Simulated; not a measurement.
# SnTiNi2, HSE06 with spin-orbit coupling: a self-consistent calculation at fixed positions

Program: an electronic-structure code (development build), plane waves with its own PAW datasets. The cell is a known structure type with other elements put in, at an estimated volume. It was generated, and needn't be a real material.

## Input

Lengths are in Å, energies in eV and positions fractional. Keys for the starting density, mixing and convergence are left out.

```yaml
crystal:
  lattice:
    - [0.0, 3.053226, 3.053226]
    - [3.053226, 0.0, 3.053226]
    - [3.053226, 3.053226, 0.0]
  atoms:
    - { symbol: Sn, position: [0.0, 0.0, 0.0] }
    - { symbol: Ti, position: [0.5, 0.5, 0.5], spin: 1, spin_axis: [0.70711, 0.70711, 0.0] }
    - { symbol: Ni, position: [0.25, 0.25, 0.25], spin: 2, spin_axis: [0.70711, 0.70711, 0.0] }
    - { symbol: Ni, position: [0.75, 0.75, 0.75], spin: 2, spin_axis: [0.70711, 0.70711, 0.0] }
kpoints:
  mp_grid: { grid: [3, 3, 3], shift: [0, 0, 0] }
magnetization:
  noncollinear: true
  spin_orbit: true
scf:
  occupations: { method: cold, width: 0.0177 }
hamiltonian:
  pseudopotentials: { kind: paw_fr }
  xc: hse06
basis:
  ecutwfc: 420
```

## Result

The hybrid ran on the mesh above. Its free energy and density were then corrected to a 5×5×5 mesh, by adding the change that a PBE run showed between the two meshes.

- Free energy: -20202.3214 eV per cell, -5050.5804 eV per atom (its zero depends on the PAW datasets)
- Valence electrons: 62
- k-points at the start of the run: 8
- Spin: spinor wavefunctions
- Total spin moment of the cell: about (0.1, 0.1, 0.0) μB

Electrons near each atom are the smooth valence density's integral over a sphere (radii in Å: Sn 1.40, Ti 1.40, Ni 1.38). The spheres may overlap, only waves up to 11 Å⁻¹ are summed, and the values aren't ionic charges. The spin moments are the program's own, under a smooth weight round each atom that overlaps its neighbours', so an atom can show some of a neighbour's spin and they needn't add up to the total.

| Atom | Electrons | Spin moment (x, y, z), μB |
|---|---|---|
| Sn 1 | 12.61 | 0.00, 0.00, 0.00 |
| Ti 2 | 10.93 | 0.12, 0.12, 0.00 |
| Ni 3 | 17.86 | 0.08, 0.08, 0.00 |
| Ni 4 | 17.86 | 0.08, 0.08, 0.00 |

Long-wave Fourier components of the smooth valence density, as its integral over the cell times exp(-iG·r), in electrons:

| h k l | d, Å | Re | Im |
|---|---|---|---|
| 0 0 1 | 3.526 | 1.15 | 0.00 |
| 0 1 0 | 3.526 | 1.15 | 0.00 |
| 1 0 0 | 3.526 | 1.15 | 0.00 |
| 1 1 1 | 3.526 | 1.15 | 0.00 |
| 0 1 1 | 3.053 | -12.1 | 0.00 |
| 1 0 1 | 3.053 | -12.1 | 0.00 |
| 1 1 0 | 3.053 | -12.1 | 0.00 |
| 1 2 1 | 2.159 | 33.3 | 0.00 |
| 2 1 1 | 2.159 | 33.3 | 0.00 |
| 0 1 -1 | 2.159 | 33.3 | 0.00 |
| 1 0 -1 | 2.159 | 33.3 | 0.00 |
| 1 1 2 | 2.159 | 33.3 | 0.00 |
| 1 -1 0 | 2.159 | 33.3 | 0.00 |
| 0 1 2 | 1.841 | 0.41 | 0.00 |

This state isn't known to be the ground state.
